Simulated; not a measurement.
# Cl10Pa2, PBE: a self-consistent calculation at fixed positions

Program: an electronic-structure code (development build), plane waves with its own PAW datasets. The cell matches entry 2310374 of the Crystallography Open Database, at 1.034 times its volume per atom.

## Input

Lengths are in Å, energies in eV and positions fractional. Keys for the starting density, mixing and convergence are left out.

```yaml
crystal:
  lattice:
    - [4.029536, 5.738423, 0.0]
    - [4.029536, -5.738423, 0.0]
    - [2.244861, 0.0, -8.149916]
  atoms:
    - { symbol: Cl, position: [0.2885, 0.7115, 0.75] }
    - { symbol: Cl, position: [0.7115, 0.2885, 0.25] }
    - { symbol: Cl, position: [0.3818, 0.2544, 0.6635] }
    - { symbol: Cl, position: [0.7456, 0.6182, 0.8365] }
    - { symbol: Cl, position: [0.6182, 0.7456, 0.3365] }
    - { symbol: Cl, position: [0.2544, 0.3818, 0.1635] }
    - { symbol: Cl, position: [0.1234, 0.8654, 0.4376] }
    - { symbol: Cl, position: [0.1346, 0.8766, 0.0624] }
    - { symbol: Cl, position: [0.8766, 0.1346, 0.5624] }
    - { symbol: Cl, position: [0.8654, 0.1234, 0.9376] }
    - { symbol: Pa, position: [0.0717, 0.9283, 0.75] }
    - { symbol: Pa, position: [0.9283, 0.0717, 0.25] }
kpoints:
  mp_grid: { grid: [3, 3, 3], shift: [0.5, 0.5, 0.5] }
magnetization:
  spin_polarized: false
scf:
  occupations: { method: methfessel_paxton, width: 0.0621 }
  lower_state_search: "off"
hamiltonian:
  pseudopotentials: { kind: paw }
  xc: pbe
basis:
  ecutwfc: 420
```

## Result

- Free energy: -38112.7473 eV per cell, -3176.0623 eV per atom (its zero depends on the PAW datasets)
- Energy extrapolated to zero smearing: -38112.7473 eV per cell
- Valence electrons: 96
- k-points at the start of the run: 10
- Spin: not polarised

Electrons near each atom are the smooth valence density's integral over a sphere (radii in Å: Cl 1.28, Pa 1.40). The spheres may overlap, only waves up to 11 Å⁻¹ are summed, and the values aren't ionic charges.

| Atom | Electrons |
|---|---|
| Cl 1 | 6.23 |
| Cl 2 | 6.23 |
| Cl 3 | 6.22 |
| Cl 4 | 6.22 |
| Cl 5 | 6.22 |
| Cl 6 | 6.22 |
| Cl 7 | 6.23 |
| Cl 8 | 6.23 |
| Cl 9 | 6.23 |
| Cl 10 | 6.23 |
| Pa 11 | 9.72 |
| Pa 12 | 9.72 |

Long-wave Fourier components of the smooth valence density, as its integral over the cell times exp(-iG·r), in electrons:

| h k l | d, Å | Re | Im |
|---|---|---|---|
| 0 1 0 | 6.434 | 22.3 | 0.00 |
| 1 0 0 | 6.434 | 22.3 | 0.00 |
| 1 -1 0 | 5.738 | 16.2 | 0.00 |
| 0 1 1 | 5.696 | -13.5 | 0.00 |
| 1 0 1 | 5.696 | 13.5 | 0.00 |
| 1 -1 1 | 4.692 | 12.7 | 0.00 |
| 1 -1 -1 | 4.692 | -12.7 | 0.00 |
| 0 1 -1 | 4.583 | 5.10 | 0.00 |
| 1 0 -1 | 4.583 | -5.10 | 0.00 |
| 0 0 2 | 4.075 | -19.1 | 0.00 |
| 1 1 0 | 3.885 | 28.6 | 0.00 |
| 0 1 2 | 3.846 | -11.4 | 0.00 |
| 1 0 2 | 3.846 | -11.4 | 0.00 |
| 1 -2 0 | 3.432 | -6.93 | 0.00 |

This state isn't known to be the ground state.
